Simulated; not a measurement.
# Sn4O8, a composed functional: a self-consistent calculation at fixed positions

Program: an electronic-structure code (development build), plane waves with its own PAW datasets. The cell is strained, with displaced atoms. It was generated, and needn't be a real material.

## Input

Lengths are in Å, energies in eV and positions fractional. Keys for the starting density, mixing and convergence are left out.

```yaml
crystal:
  lattice:
    - [4.798276, 0.068865, 0.145358]
    - [0.068865, 4.774507, 0.187457]
    - [0.195518, 0.252144, 6.536915]
  atoms:
    - { symbol: Sn, position: [0.00077, 0.016757, 0.999097] }
    - { symbol: Sn, position: [0.010725, 0.988401, 0.50855] }
    - { symbol: Sn, position: [0.516484, 0.51445, 0.269184] }
    - { symbol: Sn, position: [0.505296, 0.50704, 0.745711] }
    - { symbol: O, position: [0.306507, 0.318662, 0.974623] }
    - { symbol: O, position: [0.315437, 0.29739, 0.494213] }
    - { symbol: O, position: [0.234242, 0.808655, 0.256334] }
    - { symbol: O, position: [0.201275, 0.817606, 0.760917] }
    - { symbol: O, position: [0.738701, 0.701997, 0.990135] }
    - { symbol: O, position: [0.697019, 0.690512, 0.482225] }
    - { symbol: O, position: [0.825962, 0.200948, 0.249765] }
    - { symbol: O, position: [0.802958, 0.184558, 0.73612] }
kpoints:
  mp_grid: { grid: [4, 4, 3], shift: [0.0, 0.5, 0.5] }
magnetization:
  spin_polarized: false
scf:
  occupations: { method: fermi_dirac }
  lower_state_search: "off"
hamiltonian:
  pseudopotentials: { kind: paw }
  xc:
    exchange: { pbe: { weight: 1.0, kappa: 0.854, mu: 0.1743 } }
    correlation: lda
basis:
  ecutwfc: 420
```

## Result

- Free energy: -28744.1950 eV per cell, -2395.3496 eV per atom (its zero depends on the PAW datasets)
- Energy extrapolated to zero smearing: -28744.1949 eV per cell
- Valence electrons: 104
- k-points at the start of the run: 24
- Spin: not polarised

Electrons near each atom are the smooth valence density's integral over a sphere (radii in Å: Sn 1.40, O 0.95). The spheres may overlap, only waves up to 11 Å⁻¹ are summed, and the values aren't ionic charges.

| Atom | Electrons |
|---|---|
| Sn 1 | 12.60 |
| Sn 2 | 12.56 |
| Sn 3 | 12.85 |
| Sn 4 | 12.67 |
| O 5 | 5.77 |
| O 6 | 5.78 |
| O 7 | 5.78 |
| O 8 | 5.80 |
| O 9 | 5.72 |
| O 10 | 5.83 |
| O 11 | 5.76 |
| O 12 | 5.80 |

Long-wave Fourier components of the smooth valence density, as its integral over the cell times exp(-iG·r), in electrons:

| h k l | d, Å | Re | Im |
|---|---|---|---|
| 0 0 1 | 6.513 | -2.07 | 1.17 |
| 1 0 0 | 4.791 | 0.24 | 0.49 |
| 0 1 0 | 4.763 | 0.51 | 1.03 |
| 0 1 1 | 3.993 | 2.17 | 0.26 |
| 1 0 1 | 3.972 | 4.06 | 0.95 |
| 1 0 -1 | 3.756 | 1.95 | -0.59 |
| 0 1 -1 | 3.712 | -0.15 | -1.82 |
| 1 1 0 | 3.421 | 38.7 | -3.91 |
| 1 -1 0 | 3.336 | 38.7 | -0.54 |
| 0 0 2 | 3.257 | -0.08 | 4.46 |
| 1 1 1 | 3.157 | -5.54 | 1.38 |
| 1 -1 -1 | 2.985 | -2.02 | 0.14 |
| 1 -1 1 | 2.954 | -0.09 | 2.96 |
| 1 1 -1 | 2.915 | 1.29 | 0.23 |

This state isn't known to be the ground state.
